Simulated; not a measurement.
# W2BiCuO8, LDA: a self-consistent calculation at fixed positions

Program: an electronic-structure code (development build), plane waves with its own PAW datasets. The cell is disordered. It was generated, and needn't be a real material.

## Input

Lengths are in Å, energies in eV and positions fractional. Keys for the starting density, mixing and convergence are left out.

```yaml
crystal:
  lattice:
    - [5.982847, 0.847499, 0.960374]
    - [0.080598, 5.46611, -0.045073]
    - [1.398194, -0.895489, 5.241628]
  atoms:
    - { symbol: W, position: [0.726292, 0.131929, 0.217944] }
    - { symbol: W, position: [0.503279, 0.38011, 0.849301] }
    - { symbol: Bi, position: [0.977549, 0.523339, 0.430272] }
    - { symbol: Cu, position: [0.176405, 0.799691, 0.77531] }
    - { symbol: O, position: [0.798549, 0.573985, 0.045693] }
    - { symbol: O, position: [0.963862, 0.112072, 0.646591] }
    - { symbol: O, position: [0.230706, 0.057565, 0.147421] }
    - { symbol: O, position: [0.589989, 0.897092, 0.79473] }
    - { symbol: O, position: [0.306331, 0.050354, 0.465598] }
    - { symbol: O, position: [0.489197, 0.807153, 0.131962] }
    - { symbol: O, position: [0.131499, 0.346513, 0.750054] }
    - { symbol: O, position: [0.403217, 0.540374, 0.345542] }
kpoints:
  mp_grid: { grid: [3, 4, 4], shift: [0.5, 0.0, 0.0] }
magnetization:
  spin_polarized: false
scf:
  occupations: { method: fermi_dirac, width: 0.0165 }
  lower_state_search: "off"
hamiltonian:
  pseudopotentials: { kind: paw }
  xc: lda
basis:
  ecutwfc: 420
```

## Result

- Free energy: -43308.1254 eV per cell, -3609.0104 eV per atom (its zero depends on the PAW datasets)
- Energy extrapolated to zero smearing: -43308.1195 eV per cell
- Valence electrons: 110
- k-points at the start of the run: 26
- Spin: not polarised

Electrons near each atom are the smooth valence density's integral over a sphere (radii in Å: W 1.40, Bi 1.40, Cu 1.40, O 0.95). The spheres may overlap, only waves up to 11 Å⁻¹ are summed, and the values aren't ionic charges.

| Atom | Electrons |
|---|---|
| W 1 | 11.65 |
| W 2 | 11.66 |
| Bi 3 | 12.54 |
| Cu 4 | 18.12 |
| O 5 | 5.29 |
| O 6 | 5.31 |
| O 7 | 5.29 |
| O 8 | 5.30 |
| O 9 | 5.29 |
| O 10 | 5.27 |
| O 11 | 5.31 |
| O 12 | 5.37 |

Long-wave Fourier components of the smooth valence density, as the integral over the cell of the density times exp(-iG·r), in electrons:

| h k l | d, Å | Re | Im |
|---|---|---|---|
| 1 0 0 | 5.512 | 1.64 | -11.2 |
| 0 1 0 | 5.240 | 0.46 | 3.02 |
| 0 0 1 | 4.941 | 2.53 | 9.72 |
| 1 0 1 | 4.786 | 2.17 | 12.4 |
| 1 1 0 | 4.340 | 9.06 | -2.49 |
| 0 1 -1 | 4.134 | 12.9 | 3.05 |
| 1 -1 1 | 3.594 | 12.9 | -1.46 |
| 1 1 1 | 3.477 | 1.72 | 12.3 |
| 1 -1 0 | 3.418 | -14.4 | -7.41 |
| 0 1 1 | 3.223 | -5.50 | 5.46 |
| 1 0 -1 | 3.099 | -27.0 | -1.65 |
| 1 1 -1 | 3.080 | 10.8 | -12.4 |
| 2 0 1 | 2.986 | 13.2 | -3.69 |
| 2 0 0 | 2.756 | -1.26 | -8.97 |

This state isn't known to be the ground state.
